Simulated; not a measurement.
# Pt3Lu, HSE06: a self-consistent calculation at fixed positions

Program: an electronic-structure code (development build), plane waves with its own PAW datasets. The cell is strained, with displaced atoms. It was generated, and needn't be a real material.

## Input

Lengths are in Å, energies in eV and positions fractional. Keys for the starting density, mixing and convergence are left out.

```yaml
crystal:
  lattice:
    - [4.035658, -0.189868, -0.014567]
    - [-0.189868, 4.109308, 0.0385]
    - [-0.014567, 0.0385, 4.105041]
  atoms:
    - { symbol: Pt, position: [0.987443, 0.501734, 0.436078] }
    - { symbol: Pt, position: [0.529812, 0.973512, 0.541096] }
    - { symbol: Pt, position: [0.470444, 0.496627, 0.969324] }
    - { symbol: Lu, position: [0.030857, 0.007653, 0.959415] }
kpoints:
  mp_grid: { grid: [3, 3, 3], shift: [0, 0, 0] }
magnetization:
  spin_polarized: false
scf:
  occupations: { method: fermi_dirac }
hamiltonian:
  pseudopotentials: { kind: paw }
  xc: hse06
basis:
  ecutwfc: 420
```

## Result

The hybrid ran on the mesh above. Its free energy and density were then corrected to a 5×5×5 mesh, by adding the change that a PBE run showed between the two meshes.

- Free energy: -52311.2961 eV per cell, -13077.8240 eV per atom (its zero depends on the PAW datasets)
- Valence electrons: 79
- k-points at the start of the run: 14
- Spin: not polarised

Electrons near each atom are the smooth valence density's integral over a sphere (radii in Å: Pt 1.40, Lu 1.40). The spheres may overlap, only waves up to 11 Å⁻¹ are summed, and the values aren't ionic charges.

| Atom | Electrons |
|---|---|
| Pt 1 | 17.07 |
| Pt 2 | 17.17 |
| Pt 3 | 17.14 |
| Lu 4 | 23.20 |

Long-wave Fourier components of the smooth valence density, as its integral over the cell times exp(-iG·r), in electrons:

| h k l | d, Å | Re | Im |
|---|---|---|---|
| 0 0 1 | 4.104 | 6.98 | 5.83 |
| 0 1 0 | 4.095 | 6.16 | 1.14 |
| 1 0 0 | 4.022 | 6.40 | -2.76 |
| 1 -1 0 | 3.013 | 6.71 | 2.10 |
| 0 1 1 | 2.926 | 5.44 | 6.30 |
| 1 0 -1 | 2.881 | 5.18 | -3.15 |
| 0 1 -1 | 2.873 | 5.75 | -11.8 |
| 1 0 1 | 2.865 | 7.20 | -12.2 |
| 1 1 0 | 2.745 | 5.62 | -2.29 |
| 1 -1 -1 | 2.450 | 39.4 | -9.58 |
| 1 -1 1 | 2.409 | 37.1 | 3.71 |
| 1 1 1 | 2.291 | 36.1 | 4.65 |
| 1 1 -1 | 2.273 | 35.2 | -7.31 |
| 0 0 2 | 2.052 | 27.8 | 10.3 |

This state isn't known to be the ground state.
